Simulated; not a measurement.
# Cr2Cu2S4, r2SCAN: a self-consistent calculation at fixed positions

Program: an electronic-structure code (development build), plane waves with its own PAW datasets. The cell is a known structure type with other elements put in, at an estimated volume. It was generated, and needn't be a real material.

## Input

Lengths are in Å, energies in eV and positions fractional. Keys for the starting density, mixing and convergence are left out.

```yaml
crystal:
  lattice:
    - [0.0, 5.14316669, 0.0]
    - [5.14316669, 0.0, 0.0]
    - [2.57158334, 2.57158334, -5.03711755]
  atoms:
    - { symbol: Cr, position: [0.0, 0.0, 0.0] }
    - { symbol: Cr, position: [0.75, 0.25, 0.5] }
    - { symbol: Cu, position: [0.5, 0.5, 0.0] }
    - { symbol: Cu, position: [0.25, 0.75, 0.5] }
    - { symbol: S, position: [0.375, 0.37885, 0.75] }
    - { symbol: S, position: [0.62115, 0.125, 0.25] }
    - { symbol: S, position: [0.875, 0.87115, 0.75] }
    - { symbol: S, position: [0.12885, 0.625, 0.25] }
kpoints:
  mp_grid: { grid: [4, 4, 4], shift: [0.0, 0.0, 0.5] }
magnetization:
  spin_polarized: false
scf:
  occupations: { method: fermi_dirac, width: 0.1378 }
  lower_state_search: "off"
hamiltonian:
  pseudopotentials: { kind: paw }
  xc: r2scan
basis:
  ecutwfc: 500
```

## Result

- Free energy: -23653.6325 eV per cell, -2956.7041 eV per atom (its zero depends on the PAW datasets)
- Energy extrapolated to zero smearing: -23653.3735 eV per cell
- Valence electrons: 90
- k-points at the start of the run: 11
- Spin: not polarised

Electrons near each atom are the smooth valence density's integral over a sphere (radii in Å: Cr 1.40, Cu 1.40, S 1.32). The spheres may overlap, only waves up to 11 Å⁻¹ are summed, and the values aren't ionic charges.

| Atom | Electrons |
|---|---|
| Cr 1 | 13.75 |
| Cr 2 | 13.75 |
| Cu 3 | 19.07 |
| Cu 4 | 19.07 |
| S 5 | 5.72 |
| S 6 | 5.72 |
| S 7 | 5.72 |
| S 8 | 5.72 |

Long-wave Fourier components of the smooth valence density, as the integral over the cell of the density times exp(-iG·r), in electrons:

| h k l | d, Å | Re | Im |
|---|---|---|---|
| 0 1 0 | 4.581 | -5.35 | 5.35 |
| 1 0 0 | 4.581 | -5.35 | -5.35 |
| 0 1 1 | 4.581 | -5.35 | -5.35 |
| 1 0 1 | 4.581 | -5.35 | 5.35 |
| 1 1 0 | 2.949 | 47.3 | 10.3 |
| 1 -1 1 | 2.949 | 47.3 | 10.3 |
| 1 -1 -1 | 2.949 | 47.3 | -10.3 |
| 1 1 2 | 2.949 | 47.3 | -10.3 |
| 0 1 -1 | 2.812 | -5.09 | -5.09 |
| 1 0 -1 | 2.812 | -5.09 | 5.09 |
| 0 1 2 | 2.812 | -5.09 | 5.09 |
| 1 0 2 | 2.812 | -5.09 | -5.09 |
| 0 2 1 | 2.572 | 36.1 | 0.00 |
| 2 0 1 | 2.572 | 36.1 | 0.00 |

This state isn't known to be the ground state. Spin polarisation was switched off, and a magnetic state may lie much lower.
